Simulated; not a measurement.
# Ir4Si2O8, r2SCAN: a self-consistent calculation at fixed positions

Program: an electronic-structure code (development build), plane waves with its own PAW datasets. The cell is a known structure type with other elements put in, at an estimated volume. It was generated, and needn't be a real material.

## Input

Lengths are in Å, energies in eV and positions fractional. Keys for the starting density, mixing and convergence are left out.

```yaml
crystal:
  lattice:
    - [0.0, 4.16730601, 4.16730601]
    - [4.16730601, 0.0, 4.16730601]
    - [4.16730601, 4.16730601, 0.0]
  atoms:
    - { symbol: Ir, position: [0.625, 0.625, 0.625] }
    - { symbol: Ir, position: [0.125, 0.625, 0.625] }
    - { symbol: Ir, position: [0.625, 0.625, 0.125] }
    - { symbol: Ir, position: [0.625, 0.125, 0.625] }
    - { symbol: Si, position: [0.0, 0.0, 0.0] }
    - { symbol: Si, position: [0.25, 0.25, 0.25] }
    - { symbol: O, position: [0.368, 0.368, 0.368] }
    - { symbol: O, position: [0.354, 0.882, 0.882] }
    - { symbol: O, position: [0.368, 0.368, 0.896] }
    - { symbol: O, position: [0.882, 0.354, 0.882] }
    - { symbol: O, position: [0.896, 0.368, 0.368] }
    - { symbol: O, position: [0.882, 0.882, 0.882] }
    - { symbol: O, position: [0.368, 0.896, 0.368] }
    - { symbol: O, position: [0.882, 0.882, 0.354] }
kpoints:
  mp_grid: { grid: [4, 4, 4], shift: [0.0, 0.0, 0.0] }
magnetization:
  spin_polarized: false
scf:
  occupations: { method: fermi_dirac, width: 0.0317 }
  lower_state_search: "off"
hamiltonian:
  pseudopotentials: { kind: paw }
  xc: r2scan
basis:
  ecutwfc: 500
```

## Result

- Free energy: -53608.9124 eV per cell, -3829.2080 eV per atom (its zero depends on the PAW datasets)
- Energy extrapolated to zero smearing: -53608.8863 eV per cell
- Valence electrons: 124
- k-points at the start of the run: 8
- Spin: not polarised

Electrons near each atom are the smooth valence density's integral over a sphere (radii in Å: Ir 1.40, Si 1.40, O 0.95). The spheres may overlap, only waves up to 11 Å⁻¹ are summed, and the values aren't ionic charges.

| Atom | Electrons |
|---|---|
| Ir 1 | 16.13 |
| Ir 2 | 16.13 |
| Ir 3 | 16.13 |
| Ir 4 | 16.13 |
| Si 5 | 6.02 |
| Si 6 | 6.02 |
| O 7 | 5.84 |
| O 8 | 5.84 |
| O 9 | 5.84 |
| O 10 | 5.84 |
| O 11 | 5.84 |
| O 12 | 5.84 |
| O 13 | 5.84 |
| O 14 | 5.84 |

Long-wave Fourier components of the smooth valence density, as its integral over the cell times exp(-iG·r), in electrons:

| h k l | d, Å | Re | Im |
|---|---|---|---|
| 0 0 1 | 4.812 | -15.0 | 15.0 |
| 0 1 0 | 4.812 | -15.0 | 15.0 |
| 1 0 0 | 4.812 | -15.0 | 15.0 |
| 1 1 1 | 4.812 | -15.0 | -15.0 |
| 0 1 -1 | 2.947 | 2.05 | 0.00 |
| 1 0 -1 | 2.947 | 2.05 | 0.00 |
| 1 1 2 | 2.947 | 2.05 | 0.00 |
| 1 2 1 | 2.947 | 2.05 | 0.00 |
| 1 -1 0 | 2.947 | 2.05 | 0.00 |
| 2 1 1 | 2.947 | 2.05 | 0.00 |
| 0 1 2 | 2.513 | 12.6 | 12.6 |
| 0 2 1 | 2.513 | 12.6 | 12.6 |
| 1 0 2 | 2.513 | 12.6 | 12.6 |
| 1 1 -1 | 2.513 | 12.6 | -12.6 |

This state isn't known to be the ground state.
